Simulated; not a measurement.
# PtMn6N2Sn, a composed functional: a self-consistent calculation at fixed positions

Program: an electronic-structure code (development build), plane waves with its own PAW datasets. The cell is a stack of two films. It was generated, and needn't be a real material.

## Input

Lengths are in Å, energies in eV and positions fractional. Keys for the starting density, mixing and convergence are left out.

```yaml
crystal:
  lattice:
    - [3.992837, -0.028418, 0.08918]
    - [-0.028418, 4.051867, -0.000938]
    - [0.179796, -0.001891, 8.040113]
  atoms:
    - { symbol: Pt, position: [0.874813, 0.313326, 0.122154] }
    - { symbol: Mn, position: [0.271555, 0.834884, 0.124183] }
    - { symbol: Mn, position: [0.878562, 0.852954, 0.390488] }
    - { symbol: Mn, position: [0.314307, 0.342238, 0.365112] }
    - { symbol: "N", position: [0.356228, 0.811788, 0.386461] }
    - { symbol: Sn, position: [0.851837, 0.345988, 0.603756] }
    - { symbol: Mn, position: [0.884792, 0.927364, 0.867919] }
    - { symbol: Mn, position: [0.389905, 0.351324, 0.880148] }
    - { symbol: Mn, position: [0.341496, 0.929847, 0.602303] }
    - { symbol: "N", position: [0.400307, 0.915819, 0.852719] }
kpoints:
  mp_grid: { grid: [5, 5, 3], shift: [0.0, 0.0, 0.5] }
magnetization:
  spin_polarized: false
scf:
  occupations: { method: gaussian, width: 0.0585 }
  lower_state_search: "off"
hamiltonian:
  pseudopotentials: { kind: paw }
  xc: { exchange: r2scan, correlation: pbesol }
basis:
  ecutwfc: 500
```

## Result

- Free energy: -42811.7201 eV per cell, -4281.1720 eV per atom (its zero depends on the PAW datasets)
- Energy extrapolated to zero smearing: -42811.7073 eV per cell
- Valence electrons: 132
- k-points at the start of the run: 38
- Spin: not polarised

Electrons near each atom are the smooth valence density's integral over a sphere (radii in Å: Pt 1.40, Mn 1.40, N 1.02, Sn 1.40). The spheres may overlap, only waves up to 11 Å⁻¹ are summed, and the values aren't ionic charges.

| Atom | Electrons |
|---|---|
| Pt 1 | 17.00 |
| Mn 2 | 14.51 |
| Mn 3 | 14.98 |
| Mn 4 | 14.88 |
| N 5 | 5.15 |
| Sn 6 | 12.52 |
| Mn 7 | 14.83 |
| Mn 8 | 14.92 |
| Mn 9 | 15.28 |
| N 10 | 5.08 |

Long-wave Fourier components of the smooth valence density, as its integral over the cell times exp(-iG·r), in electrons:

| h k l | d, Å | Re | Im |
|---|---|---|---|
| 0 0 1 | 8.034 | -0.55 | -4.13 |
| 0 1 0 | 4.052 | 15.4 | -4.52 |
| 0 0 2 | 4.017 | 6.75 | 8.74 |
| 1 0 0 | 3.990 | 5.49 | -12.3 |
| 1 0 1 | 3.639 | -2.59 | -6.36 |
| 0 1 1 | 3.618 | 0.84 | 2.59 |
| 0 1 -1 | 3.618 | -4.49 | -12.0 |
| 1 0 -1 | 3.511 | 5.90 | 9.52 |
| 1 0 2 | 2.896 | 2.87 | -5.68 |
| 1 -1 0 | 2.863 | -2.07 | -4.12 |
| 0 1 2 | 2.853 | -1.84 | 2.67 |
| 0 1 -2 | 2.853 | 4.64 | -0.77 |
| 1 1 0 | 2.823 | 9.66 | -1.03 |
| 1 0 -2 | 2.769 | -0.36 | 7.37 |

This state isn't known to be the ground state.
